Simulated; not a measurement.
# Sr2B12, a composed functional: a self-consistent calculation at fixed positions

Program: an electronic-structure code (development build), plane waves with its own PAW datasets. The cell is a slab in vacuum. It was generated, and needn't be a real material.

## Input

Lengths are in Å, energies in eV and positions fractional. Keys for the starting density, mixing and convergence are left out.

```yaml
crystal:
  lattice:
    - [6.056485, 0.0, 0.0]
    - [-0.201182, 3.963298, 0.0]
    - [0.0, 0.0, 21.89407458]
  atoms:
    - { symbol: Sr, position: [0.735349, 0.012952, 0.43708105] }
    - { symbol: Sr, position: [0.215504, 0.961131, 0.56258804] }
    - { symbol: B, position: [0.404639, 0.498923, 0.3882329] }
    - { symbol: B, position: [0.853476, 0.530461, 0.52952199] }
    - { symbol: B, position: [0.057083, 0.493588, 0.47370862] }
    - { symbol: B, position: [0.528283, 0.452764, 0.6117671] }
    - { symbol: B, position: [0.069766, 0.476724, 0.39850726] }
    - { symbol: B, position: [0.601485, 0.500991, 0.52754886] }
    - { symbol: B, position: [0.386745, 0.463815, 0.4782607] }
    - { symbol: B, position: [0.831156, 0.51209, 0.6032855] }
    - { symbol: B, position: [0.229197, 0.161547, 0.42969837] }
    - { symbol: B, position: [0.713915, 0.255336, 0.5691227] }
    - { symbol: B, position: [0.16617, 0.738303, 0.43119876] }
    - { symbol: B, position: [0.71497, 0.71186, 0.57225657] }
kpoints:
  mp_grid: { grid: [3, 5, 1], shift: [0.5, 0.5, 0.0] }
magnetization:
  spin_polarized: false
scf:
  occupations: { method: fermi_dirac, width: 0.0292 }
  lower_state_search: "off"
hamiltonian:
  pseudopotentials: { kind: paw }
  xc: { exchange: rpbe, correlation: lda }
efield:
  axis: 3
  dipole_correction: true
  amplitude: 0.176
basis:
  ecutwfc: 420
```

## Result

- Free energy: -9107.0705 eV per cell, -650.5050 eV per atom (its zero depends on the PAW datasets)
- Energy extrapolated to zero smearing: -9107.0661 eV per cell
- Valence electrons: 56
- k-points at the start of the run: 8
- Spin: not polarised

Electrons near each atom are the smooth valence density's integral over a sphere (radii in Å: Sr 1.40, B 1.15). The spheres may overlap, only waves up to 11 Å⁻¹ are summed, and the values aren't ionic charges.

| Atom | Electrons |
|---|---|
| Sr 1 | 8.09 |
| Sr 2 | 8.07 |
| B 3 | 2.59 |
| B 4 | 4.29 |
| B 5 | 3.67 |
| B 6 | 3.02 |
| B 7 | 3.59 |
| B 8 | 4.29 |
| B 9 | 3.08 |
| B 10 | 4.17 |
| B 11 | 3.24 |
| B 12 | 4.18 |
| B 13 | 4.07 |
| B 14 | 4.67 |

Long-wave Fourier components of the smooth valence density, as its integral over the cell times exp(-iG·r), in electrons:

| h k l | d, Å | Re | Im |
|---|---|---|---|
| 0 0 1 | 21.894 | -49.6 | 0.17 |
| 0 0 2 | 10.947 | 33.4 | -0.31 |
| 0 0 3 | 7.298 | -13.7 | 0.40 |
| 1 0 0 | 6.049 | 0.19 | 1.48 |
| 1 0 1 | 5.830 | -2.80 | -2.75 |
| 1 0 -1 | 5.830 | 1.75 | -0.05 |
| 0 0 4 | 5.473 | -2.79 | -0.39 |
| 1 0 2 | 5.294 | 4.42 | 3.30 |
| 1 0 -2 | 5.294 | -2.02 | -1.00 |
| 1 0 3 | 4.657 | -3.84 | -2.88 |
| 1 0 -3 | 4.657 | 0.81 | 1.42 |
| 0 0 5 | 4.379 | 12.4 | 0.30 |
| 1 0 4 | 4.059 | 1.21 | 1.68 |
| 1 0 -4 | 4.059 | 0.86 | -1.28 |

This state isn't known to be the ground state.
